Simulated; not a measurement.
# La3In7Zn2, r2SCAN: a self-consistent calculation at fixed positions

Program: an electronic-structure code (development build), plane waves with its own PAW datasets. The cell is a known structure type with other elements put in, at an estimated volume. It was generated, and needn't be a real material.

## Input

Lengths are in Å, energies in eV and positions fractional. Keys for the starting density, mixing and convergence are left out.

```yaml
crystal:
  lattice:
    - [4.580646, 0.0, 0.0]
    - [2.290323, -13.771876, 0.0]
    - [0.0, 0.0, -4.590625]
  atoms:
    - { symbol: La, position: [0.1845, 0.631, 0.0] }
    - { symbol: La, position: [0.8155, 0.369, 0.0] }
    - { symbol: In, position: [0.0907, 0.8186, 0.5] }
    - { symbol: In, position: [0.9093, 0.1814, 0.5] }
    - { symbol: La, position: [0.5, 0.0, 0.5] }
    - { symbol: In, position: [0.0, 0.0, 0.0] }
    - { symbol: In, position: [0.2822, 0.4356, 0.5] }
    - { symbol: In, position: [0.7178, 0.5644, 0.5] }
    - { symbol: In, position: [0.4095, 0.181, 0.0] }
    - { symbol: In, position: [0.5905, 0.819, 0.0] }
    - { symbol: Zn, position: [0.3717, 0.2566, 0.5] }
    - { symbol: Zn, position: [0.6283, 0.7434, 0.5] }
kpoints:
  mp_grid: { grid: [4, 2, 4], shift: [0.5, 0.5, 0.5] }
magnetization:
  spin_polarized: false
scf:
  occupations: { method: cold, width: 0.1029 }
  lower_state_search: "off"
hamiltonian:
  pseudopotentials: { kind: paw }
  xc: r2scan
basis:
  ecutwfc: 500
```

## Result

- Free energy: -64733.1764 eV per cell, -5394.4314 eV per atom (its zero depends on the PAW datasets)
- Energy extrapolated to zero smearing: -64733.1778 eV per cell
- Valence electrons: 148
- k-points at the start of the run: 8
- Spin: not polarised

Electrons near each atom are the smooth valence density's integral over a sphere (radii in Å: La 1.40, In 1.40, Zn 1.40). The spheres may overlap, only waves up to 11 Å⁻¹ are summed, and the values aren't ionic charges.

| Atom | Electrons |
|---|---|
| La 1 | 8.17 |
| La 2 | 8.17 |
| In 3 | 11.63 |
| In 4 | 11.63 |
| La 5 | 8.25 |
| In 6 | 11.50 |
| In 7 | 11.66 |
| In 8 | 11.66 |
| In 9 | 11.62 |
| In 10 | 11.62 |
| Zn 11 | 11.71 |
| Zn 12 | 11.71 |

Long-wave Fourier components of the smooth valence density, as its integral over the cell times exp(-iG·r), in electrons:

| h k l | d, Å | Re | Im |
|---|---|---|---|
| 0 1 0 | 13.772 | 5.80 | 0.00 |
| 0 2 0 | 6.886 | -16.9 | 0.00 |
| 0 3 0 | 4.591 | -15.6 | 0.00 |
| 0 0 1 | 4.591 | -23.6 | 0.00 |
| 1 0 0 | 4.519 | -9.46 | 0.00 |
| 1 1 0 | 4.519 | -9.46 | 0.00 |
| 0 1 1 | 4.355 | 13.4 | 0.00 |
| 0 1 -1 | 4.355 | 13.4 | 0.00 |
| 1 2 0 | 4.099 | 17.5 | 0.00 |
| 1 -1 0 | 4.099 | 17.5 | 0.00 |
| 0 2 1 | 3.820 | 9.18 | 0.00 |
| 0 2 -1 | 3.820 | 9.18 | 0.00 |
| 1 3 0 | 3.522 | 9.28 | 0.00 |
| 1 -2 0 | 3.522 | 9.30 | 0.00 |

This state isn't known to be the ground state.
